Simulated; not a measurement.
# Pd3Cm, a composed functional: a self-consistent calculation at fixed positions

Program: an electronic-structure code (development build), plane waves with its own PAW datasets. The cell is a known structure type with other elements put in, at an estimated volume. It was generated, and needn't be a real material.

## Input

Lengths are in Å, energies in eV and positions fractional. Keys for the starting density, mixing and convergence are left out.

```yaml
crystal:
  lattice:
    - [4.109612, 0.0, 0.0]
    - [0.0, 4.109612, 0.0]
    - [0.0, 0.0, 4.109612]
  atoms:
    - { symbol: Pd, position: [0.0, 0.5, 0.5], spin: 1.0 }
    - { symbol: Pd, position: [0.5, 0.0, 0.5], spin: 1.0 }
    - { symbol: Pd, position: [0.5, 0.5, 0.0], spin: 1.0 }
    - { symbol: Cm, position: [0.0, 0.0, 0.0], spin: -7.0 }
kpoints:
  mp_grid: { grid: [3, 3, 3], shift: [0, 0, 0] }
magnetization:
  spin_polarized: true
scf:
  occupations: { method: fermi_dirac }
hamiltonian:
  pseudopotentials: { kind: paw }
  xc: { exchange: pbe, correlation: pbe, exx: { coeff: 0.319 } }
basis:
  ecutwfc: 420
```

## Result

The hybrid ran on the mesh above. Its free energy and density were then corrected to a 5×5×5 mesh, by adding the change that a PBE run showed between the two meshes.

- Free energy: -37116.2108 eV per cell, -9279.0527 eV per atom (its zero depends on the PAW datasets)
- Valence electrons: 72
- k-points at the start of the run: 4
- Spin: collinear
- Total spin moment of the cell: about -7.1 μB

Electrons near each atom are the smooth valence density's integral over a sphere (radii in Å: Pd 1.40, Cm 1.40). The spheres may overlap, only waves up to 11 Å⁻¹ are summed, and the values aren't ionic charges. The spin moments are the program's own, from other spheres that don't overlap.

| Atom | Electrons | Spin moment, μB |
|---|---|---|
| Pd 1 | 17.44 | 0.02 |
| Pd 2 | 17.44 | 0.02 |
| Pd 3 | 17.44 | 0.02 |
| Cm 4 | 15.49 | -6.80 |

Long-wave Fourier components of the smooth valence density, as its integral over the cell times exp(-iG·r), in electrons:

| h k l | d, Å | Re | Im |
|---|---|---|---|
| 0 0 1 | 4.110 | -1.85 | 0.00 |
| 0 1 0 | 4.110 | -1.85 | 0.00 |
| 1 0 0 | 4.110 | -1.85 | 0.00 |
| 0 1 1 | 2.906 | -2.16 | 0.00 |
| 0 1 -1 | 2.906 | -2.16 | 0.00 |
| 1 0 1 | 2.906 | -2.16 | 0.00 |
| 1 0 -1 | 2.906 | -2.16 | 0.00 |
| 1 1 0 | 2.906 | -2.16 | 0.00 |
| 1 -1 0 | 2.906 | -2.16 | 0.00 |
| 1 1 1 | 2.373 | 35.1 | 0.00 |
| 1 1 -1 | 2.373 | 35.1 | 0.00 |
| 1 -1 1 | 2.373 | 35.1 | 0.00 |
| 1 -1 -1 | 2.373 | 35.1 | 0.00 |
| 0 0 2 | 2.055 | 28.9 | 0.00 |

This state isn't known to be the ground state. An open f shell has many self-consistent states, and a run often ends in a higher one.
